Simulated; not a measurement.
# F6FeNb, r2SCAN: a self-consistent calculation at fixed positions

Program: an electronic-structure code (development build), plane waves with its own PAW datasets. The cell is strained, with displaced atoms. It was generated, and needn't be a real material.

## Input

Lengths are in Å, energies in eV and positions fractional. Keys for the starting density, mixing and convergence are left out.

```yaml
crystal:
  lattice:
    - [5.533859, 0.00383, 0.001285]
    - [-2.763613, 4.87637, -0.086305]
    - [-2.764712, 1.538577, 4.673412]
  atoms:
    - { symbol: F, position: [0.341123, 0.250715, 0.267831] }
    - { symbol: F, position: [0.732343, 0.839411, 0.245732] }
    - { symbol: F, position: [0.160057, 0.675527, 0.232504] }
    - { symbol: F, position: [0.668655, 0.763951, 0.749217] }
    - { symbol: F, position: [0.256105, 0.16122, 0.762401] }
    - { symbol: F, position: [0.855495, 0.34428, 0.742319] }
    - { symbol: Fe, position: [0.023666, 0.007941, 0.995475] }
    - { symbol: Nb, position: [0.485818, 0.516808, 0.479891] }
kpoints:
  mp_grid: { grid: [4, 4, 4], shift: [0.0, 0.5, 0.0] }
magnetization:
  spin_polarized: false
scf:
  occupations: { method: gaussian, width: 0.015 }
  lower_state_search: "off"
hamiltonian:
  pseudopotentials: { kind: paw }
  xc: r2scan
basis:
  ecutwfc: 500
```

## Result

- Free energy: -13910.7658 eV per cell, -1738.8457 eV per atom (its zero depends on the PAW datasets)
- Energy extrapolated to zero smearing: -13910.7642 eV per cell
- Valence electrons: 71
- k-points at the start of the run: 32
- Spin: not polarised

Electrons near each atom are the smooth valence density's integral over a sphere (radii in Å: F 0.96, Fe 1.40, Nb 1.40). The spheres may overlap, only waves up to 11 Å⁻¹ are summed, and the values aren't ionic charges.

| Atom | Electrons |
|---|---|
| F 1 | 6.75 |
| F 2 | 6.72 |
| F 3 | 6.75 |
| F 4 | 6.72 |
| F 5 | 6.74 |
| F 6 | 6.69 |
| Fe 7 | 15.61 |
| Nb 8 | 11.29 |

Long-wave Fourier components of the smooth valence density, as its integral over the cell times exp(-iG·r), in electrons:

| h k l | d, Å | Re | Im |
|---|---|---|---|
| 0 0 1 | 4.700 | 4.64 | -0.61 |
| 0 1 0 | 4.660 | 5.18 | 0.62 |
| 1 0 0 | 4.534 | 4.06 | -2.90 |
| 1 -1 -1 | 4.528 | 4.26 | -2.32 |
| 1 0 -1 | 4.009 | 29.7 | -4.45 |
| 1 -1 0 | 4.007 | 28.7 | 0.72 |
| 0 1 1 | 3.945 | 29.9 | 0.99 |
| 0 1 -1 | 2.907 | 9.79 | -1.17 |
| 1 0 1 | 2.821 | 10.2 | 0.62 |
| 1 -1 -2 | 2.819 | 8.99 | -5.61 |
| 1 1 0 | 2.804 | 2.57 | -2.41 |
| 1 -2 -1 | 2.801 | 3.06 | -0.51 |
| 2 -1 -1 | 2.767 | 4.97 | -1.69 |
| 1 -1 1 | 2.452 | 4.30 | -2.19 |

This state isn't known to be the ground state.
